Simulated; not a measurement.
# Cu2Ca3Cd2Rb4, r2SCAN: a self-consistent calculation at fixed positions

Program: an electronic-structure code (development build), plane waves with its own PAW datasets. The cell is a known structure type with other elements put in, at an estimated volume. It was generated, and needn't be a real material.

## Input

Lengths are in Å, energies in eV and positions fractional. Keys for the starting density, mixing and convergence are left out.

```yaml
crystal:
  lattice:
    - [4.706106, 0.0, 0.0]
    - [-2.353053, 4.075611, 0.0]
    - [0.0, 0.0, 17.037176]
  atoms:
    - { symbol: Cu, position: [0.3333, 0.6667, 0.1353] }
    - { symbol: Cu, position: [0.6667, 0.3333, 0.8647] }
    - { symbol: Ca, position: [0.0, 0.0, 0.0] }
    - { symbol: Cd, position: [0.3333, 0.6667, 0.5615] }
    - { symbol: Cd, position: [0.6667, 0.3333, 0.4385] }
    - { symbol: Rb, position: [0.3333, 0.6667, 0.8668] }
    - { symbol: Rb, position: [0.6667, 0.3333, 0.1332] }
    - { symbol: Ca, position: [0.0, 0.0, 0.2697] }
    - { symbol: Ca, position: [0.0, 0.0, 0.7303] }
    - { symbol: Rb, position: [0.3333, 0.6667, 0.3883] }
    - { symbol: Rb, position: [0.6667, 0.3333, 0.6117] }
kpoints:
  mp_grid: { grid: [5, 5, 1], shift: [0.0, 0.0, 0.0] }
magnetization:
  spin_polarized: false
scf:
  occupations: { method: methfessel_paxton, width: 0.0153 }
  lower_state_search: "off"
hamiltonian:
  pseudopotentials: { kind: paw }
  xc: r2scan
basis:
  ecutwfc: 500
```

## Result

- Free energy: -48365.4554 eV per cell, -4396.8596 eV per atom (its zero depends on the PAW datasets)
- Energy extrapolated to zero smearing: -48365.4555 eV per cell
- Valence electrons: 144
- k-points at the start of the run: 9
- Spin: not polarised

Electrons near each atom are the smooth valence density's integral over a sphere (radii in Å: Cu 1.40, Ca 1.40, Cd 1.40, Rb 1.40). The spheres may overlap, only waves up to 11 Å⁻¹ are summed, and the values aren't ionic charges.

| Atom | Electrons |
|---|---|
| Cu 1 | 18.35 |
| Cu 2 | 18.35 |
| Ca 3 | 8.31 |
| Cd 4 | 18.86 |
| Cd 5 | 18.86 |
| Rb 6 | 7.65 |
| Rb 7 | 7.65 |
| Ca 8 | 8.33 |
| Ca 9 | 8.33 |
| Rb 10 | 7.65 |
| Rb 11 | 7.65 |

Long-wave Fourier components of the smooth valence density, as its integral over the cell times exp(-iG·r), in electrons:

| h k l | d, Å | Re | Im |
|---|---|---|---|
| 0 0 1 | 17.037 | -5.96 | 0.00 |
| 0 0 2 | 8.519 | 14.9 | 0.00 |
| 0 0 3 | 5.679 | -33.6 | 0.00 |
| 0 0 4 | 4.259 | -33.8 | 0.00 |
| 0 1 0 | 4.076 | -23.3 | 0.00 |
| 1 0 0 | 4.076 | -23.3 | 0.00 |
| 1 -1 0 | 4.076 | -23.4 | 0.00 |
| 0 1 1 | 3.964 | 19.3 | 0.00 |
| 0 1 -1 | 3.964 | -0.61 | 0.00 |
| 1 0 1 | 3.964 | -0.61 | 0.00 |
| 1 0 -1 | 3.964 | 19.3 | 0.00 |
| 1 -1 1 | 3.964 | 19.3 | 0.00 |
| 1 -1 -1 | 3.964 | -0.60 | 0.00 |
| 0 1 2 | 3.676 | 13.0 | 0.00 |

This state isn't known to be the ground state.
